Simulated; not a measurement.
# K2As2Sn2, a composed functional: a self-consistent calculation at fixed positions

Program: an electronic-structure code (development build), plane waves with its own PAW datasets. The cell is strained, with displaced atoms. It was generated, and needn't be a real material.

## Input

Lengths are in Å, energies in eV and positions fractional. Keys for the starting density, mixing and convergence are left out.

```yaml
crystal:
  lattice:
    - [4.122023, -0.080025, -0.05517]
    - [-2.130316, 3.65908, 0.054787]
    - [-0.172709, 0.09833, 13.487767]
  atoms:
    - { symbol: K, position: [0.386208, 0.593792, 0.99292] }
    - { symbol: K, position: [0.643418, 0.326215, 0.494782] }
    - { symbol: As, position: [0.319081, 0.653634, 0.689324] }
    - { symbol: As, position: [0.672882, 0.284519, 0.17093] }
    - { symbol: Sn, position: [0.997314, 0.991128, 0.294912] }
    - { symbol: Sn, position: [0.9623, 0.934013, 0.791284] }
kpoints:
  mp_grid: { grid: [3, 3, 1], shift: [0, 0, 0] }
magnetization:
  spin_polarized: false
scf:
  occupations: { method: cold, width: 0.0684 }
hamiltonian:
  pseudopotentials: { kind: paw }
  xc: { exchange: pbe, correlation: pbe, exx: { coeff: 0.13 } }
basis:
  ecutwfc: 420
```

## Result

The hybrid ran on the mesh above. Its free energy and density were then corrected to a 5×5×2 mesh, by adding the change that a PBE run showed between the two meshes.

- Free energy: -24843.8343 eV per cell, -4140.6391 eV per atom (its zero depends on the PAW datasets)
- Valence electrons: 76
- k-points at the start of the run: 5
- Spin: not polarised

Electrons near each atom are the smooth valence density's integral over a sphere (radii in Å: K 1.40, As 1.40, Sn 1.40). The spheres may overlap, only waves up to 11 Å⁻¹ are summed, and the values aren't ionic charges.

| Atom | Electrons |
|---|---|
| K 1 | 7.84 |
| K 2 | 7.83 |
| As 3 | 13.99 |
| As 4 | 13.88 |
| Sn 5 | 12.09 |
| Sn 6 | 12.19 |

Long-wave Fourier components of the smooth valence density, as the integral over the cell of the density times exp(-iG·r), in electrons:

| h k l | d, Å | Re | Im |
|---|---|---|---|
| 0 0 1 | 13.483 | 1.25 | 0.88 |
| 0 0 2 | 6.742 | -23.3 | -7.20 |
| 0 0 3 | 4.494 | -0.63 | -4.36 |
| 1 -1 0 | 3.640 | 3.55 | 0.70 |
| 0 1 0 | 3.617 | 1.67 | 0.70 |
| 1 -1 -1 | 3.541 | 16.2 | 1.12 |
| 1 0 0 | 3.522 | 0.54 | 2.74 |
| 0 1 1 | 3.506 | -22.6 | -4.03 |
| 1 -1 1 | 3.488 | -12.7 | 5.72 |
| 0 1 -1 | 3.481 | 20.0 | 5.05 |
| 1 0 -1 | 3.420 | -17.8 | 0.76 |
| 1 0 1 | 3.395 | 14.4 | 0.68 |
| 0 0 4 | 3.371 | 15.0 | 6.66 |
| 1 -1 -2 | 3.243 | -8.59 | -20.5 |

This state isn't known to be the ground state.
